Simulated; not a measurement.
# Au4La4Mg2, PBE: a self-consistent calculation at fixed positions

Program: an electronic-structure code (development build), plane waves with its own PAW datasets. The cell is a known structure type with other elements put in, then strained and with its atoms displaced. It was generated, and needn't be a real material.

## Input

Lengths are in Å, energies in eV and positions fractional. Keys for the starting density, mixing and convergence are left out.

```yaml
crystal:
  lattice:
    - [7.976886, 0.009335, -0.031691]
    - [0.009335, 8.01405, -0.046652]
    - [-0.015856, -0.023342, 3.99402]
  atoms:
    - { symbol: Au, position: [0.405919, 0.869156, 0.951198] }
    - { symbol: Au, position: [0.128076, 0.39585, 0.983033] }
    - { symbol: Au, position: [0.622397, 0.09901, 0.972325] }
    - { symbol: Au, position: [0.892613, 0.633003, 0.000554] }
    - { symbol: La, position: [0.15265, 0.686725, 0.463591] }
    - { symbol: La, position: [0.325823, 0.178187, 0.462536] }
    - { symbol: La, position: [0.824351, 0.330358, 0.585509] }
    - { symbol: La, position: [0.641685, 0.829043, 0.513592] }
    - { symbol: Mg, position: [0.021029, 0.956479, 0.97922] }
    - { symbol: Mg, position: [0.501888, 0.483592, 0.004589] }
kpoints:
  mp_grid: { grid: [3, 3, 5], shift: [0.5, 0.5, 0.5] }
magnetization:
  spin_polarized: false
scf:
  occupations: { method: fermi_dirac }
  lower_state_search: "off"
hamiltonian:
  pseudopotentials: { kind: paw }
  xc: pbe
basis:
  ecutwfc: 420
```

## Result

- Free energy: -81449.9663 eV per cell, -8144.9966 eV per atom (its zero depends on the PAW datasets)
- Energy extrapolated to zero smearing: -81449.8176 eV per cell
- Valence electrons: 140
- k-points at the start of the run: 23
- Spin: not polarised

Electrons near each atom are the smooth valence density's integral over a sphere (radii in Å: Au 1.40, La 1.40, Mg 1.40). The spheres may overlap, only waves up to 11 Å⁻¹ are summed, and the values aren't ionic charges.

| Atom | Electrons |
|---|---|
| Au 1 | 18.15 |
| Au 2 | 17.99 |
| Au 3 | 18.07 |
| Au 4 | 18.04 |
| La 5 | 8.33 |
| La 6 | 8.23 |
| La 7 | 8.25 |
| La 8 | 8.41 |
| Mg 9 | 8.93 |
| Mg 10 | 8.87 |

Long-wave Fourier components of the smooth valence density, as its integral over the cell times exp(-iG·r), in electrons:

| h k l | d, Å | Re | Im |
|---|---|---|---|
| 0 1 0 | 8.014 | 0.60 | 6.83 |
| 1 0 0 | 7.977 | -1.99 | -0.72 |
| 1 1 0 | 5.660 | -27.6 | 6.04 |
| 1 -1 0 | 5.647 | -26.1 | 0.63 |
| 0 2 0 | 4.007 | 6.11 | 7.23 |
| 0 0 1 | 3.994 | 49.6 | 9.95 |
| 2 0 0 | 3.988 | 13.9 | -5.55 |
| 0 1 -1 | 3.591 | -1.97 | 0.39 |
| 1 2 0 | 3.584 | 18.5 | -1.49 |
| 1 0 -1 | 3.583 | 3.10 | 2.65 |
| 1 -2 0 | 3.577 | -22.5 | 2.70 |
| 2 1 0 | 3.574 | -15.7 | 6.96 |
| 2 -1 0 | 3.567 | 19.9 | -13.0 |
| 1 0 1 | 3.560 | -2.73 | -1.54 |

This state isn't known to be the ground state.
